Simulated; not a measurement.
# B4Ni4Y3C3, PBE +U: a self-consistent calculation at fixed positions

Program: an electronic-structure code (development build), plane waves with its own PAW datasets. The cell is a crystal's, with a point defect. It was generated, and needn't be a real material.

## Input

Lengths are in Å, energies in eV and positions fractional. Keys for the starting density, mixing and convergence are left out.

```yaml
crystal:
  lattice:
    - [-0.000733, 3.50659, -0.029439]
    - [3.518407, -0.000733, -0.022622]
    - [1.840335, 1.858988, -12.883465]
  atoms:
    - { symbol: B, position: [0.077928, 0.605487, 0.797949] }
    - { symbol: Ni, position: [0.609087, 0.103157, 0.791775] }
    - { symbol: Ni, position: [0.889965, 0.40311, 0.192069] }
    - { symbol: Ni, position: [0.405431, 0.891086, 0.209389] }
    - { symbol: B, position: [0.132483, 0.158443, 0.70206] }
    - { symbol: B, position: [0.848949, 0.858555, 0.293038] }
    - { symbol: B, position: [0.544631, 0.555977, 0.88539] }
    - { symbol: Ni, position: [0.440313, 0.448638, 0.117511] }
    - { symbol: "Y", position: [0.003812, 0.993389, 0.996755] }
    - { symbol: C, position: [0.20379, 0.215007, 0.588098] }
    - { symbol: C, position: [0.792018, 0.817148, 0.408464] }
    - { symbol: C, position: [0.510645, 0.494613, 0.992143] }
    - { symbol: "Y", position: [0.293069, 0.295243, 0.399261] }
    - { symbol: "Y", position: [0.711932, 0.709121, 0.597188] }
kpoints:
  mp_grid: { grid: [5, 5, 2], shift: [0.5, 0.0, 0.0] }
magnetization:
  spin_polarized: false
scf:
  occupations: { method: fermi_dirac }
  lower_state_search: "off"
hamiltonian:
  pseudopotentials: { kind: paw }
  xc: pbe
  hubbard:
    projectors: all-electron-ortho-atomic
    sites: [{ species: Ni, l: d, u_eff: 2.63 }]
basis:
  ecutwfc: 420
```

## Result

- Free energy: -36276.9136 eV per cell, -2591.2081 eV per atom (its zero depends on the PAW datasets)
- Energy extrapolated to zero smearing: -36276.8236 eV per cell
- Valence electrons: 129
- k-points at the start of the run: 26
- Spin: not polarised

Electrons near each atom are the smooth valence density's integral over a sphere (radii in Å: B 1.15, Ni 1.38, Y 1.40, C 1.06). The spheres may overlap, only waves up to 11 Å⁻¹ are summed, and the values aren't ionic charges.

| Atom | Electrons |
|---|---|
| B 1 | 2.52 |
| Ni 2 | 18.04 |
| Ni 3 | 18.70 |
| Ni 4 | 18.51 |
| B 5 | 3.33 |
| B 6 | 3.36 |
| B 7 | 3.55 |
| Ni 8 | 19.71 |
| Y 9 | 9.01 |
| C 10 | 4.02 |
| C 11 | 4.01 |
| C 12 | 4.57 |
| Y 13 | 9.08 |
| Y 14 | 9.07 |

Eigenvalues of the Hubbard occupation matrices (for one spin):

- Ni 2 3d: 0.83 0.87 0.89 0.91 0.94
- Ni 3 3d: 0.87 0.87 0.89 0.89 0.94
- Ni 4 3d: 0.87 0.88 0.88 0.91 0.94
- Ni 8 3d: 0.81 0.84 0.87 0.92 0.96

Long-wave Fourier components of the smooth valence density, as its integral over the cell times exp(-iG·r), in electrons:

| h k l | d, Å | Re | Im |
|---|---|---|---|
| 0 0 1 | 12.855 | 20.5 | -23.7 |
| 0 0 2 | 6.428 | -24.6 | -23.0 |
| 0 0 3 | 4.285 | -29.2 | -3.32 |
| 0 1 1 | 3.492 | -2.48 | 12.8 |
| 1 0 1 | 3.482 | -21.6 | -0.20 |
| 0 1 0 | 3.480 | -1.90 | -11.0 |
| 1 0 0 | 3.466 | -21.9 | 4.96 |
| 0 1 2 | 3.269 | -7.44 | 24.4 |
| 1 0 2 | 3.264 | 7.40 | -2.46 |
| 0 1 -1 | 3.240 | -9.81 | -22.9 |
| 1 0 -1 | 3.226 | 3.77 | -0.20 |
| 0 0 4 | 3.214 | -1.65 | 10.7 |
| 0 1 3 | 2.921 | -10.6 | 12.6 |
| 1 0 3 | 2.920 | 13.3 | 7.11 |

This state isn't known to be the ground state.
